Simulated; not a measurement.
# V2Te2, r2SCAN +U: a self-consistent calculation at fixed positions

Program: an electronic-structure code (development build), plane waves with its own PAW datasets. The cell is a known structure type with other elements put in, at an estimated volume. It was generated, and needn't be a real material.

## Input

Lengths are in Å, energies in eV and positions fractional. Keys for the starting density, mixing and convergence are left out.

```yaml
crystal:
  lattice:
    - [5.96787282, 2.98393641, 2.98393641]
    - [2.98393641, 5.96787282, 2.98393641]
    - [2.98393641, 2.98393641, 5.96787282]
  atoms:
    - { symbol: V, position: [0.0, 0.0, 0.0], spin: 3.0 }
    - { symbol: V, position: [0.5, 0.5, 0.5], spin: -3.0 }
    - { symbol: Te, position: [0.25, 0.25, 0.25] }
    - { symbol: Te, position: [0.75, 0.75, 0.75] }
kpoints:
  mp_grid: { grid: [5, 5, 5], shift: [0.5, 0.5, 0.5] }
magnetization:
  spin_polarized: true
scf:
  occupations: { method: fermi_dirac, width: 0.0186 }
hamiltonian:
  pseudopotentials: { kind: paw }
  xc: r2scan
  hubbard:
    projectors: all-electron-ortho-atomic
    sites: [{ species: V, l: d, u_eff: 6.63 }]
basis:
  ecutwfc: 500
```

## Result

- Free energy: -19822.0070 eV per cell, -4955.5018 eV per atom (its zero depends on the PAW datasets)
- Energy extrapolated to zero smearing: -19822.0070 eV per cell
- Valence electrons: 58
- k-points at the start of the run: 19
- Spin: collinear
- Total spin moment of the cell: about 0.0 μB

Electrons near each atom are the smooth valence density's integral over a sphere (radii in Å: V 1.40, Te 1.40). The spheres may overlap, only waves up to 11 Å⁻¹ are summed, and the values aren't ionic charges. The spin moments are the program's own, from other spheres that don't overlap.

| Atom | Electrons | Spin moment, μB |
|---|---|---|
| V 1 | 11.54 | 2.83 |
| V 2 | 11.54 | -2.83 |
| Te 3 | 14.30 | 0.00 |
| Te 4 | 14.30 | 0.00 |

Long-wave Fourier components of the smooth valence density, as the integral over the cell of the density times exp(-iG·r), in electrons:

| h k l | d, Å | Re | Im |
|---|---|---|---|
| 1 0 1 | 3.446 | -3.14 | 0.00 |
| 0 1 1 | 3.446 | -3.14 | 0.00 |
| 1 1 0 | 3.446 | -3.14 | 0.00 |
| 2 2 2 | 3.446 | -3.13 | 0.00 |
| 1 1 2 | 2.984 | 35.2 | 0.00 |
| 1 2 1 | 2.984 | 35.2 | 0.00 |
| 2 1 1 | 2.984 | 35.2 | 0.00 |
| 0 1 -1 | 2.110 | 25.1 | 0.00 |
| 1 0 -1 | 2.110 | 25.1 | 0.00 |
| 1 -1 0 | 2.110 | 25.1 | 0.00 |
| 2 3 3 | 2.110 | 25.1 | 0.00 |
| 3 2 3 | 2.110 | 25.1 | 0.00 |
| 3 3 2 | 2.110 | 25.1 | 0.00 |
| 0 0 2 | 1.799 | 0.04 | 0.00 |

This state isn't known to be the ground state.
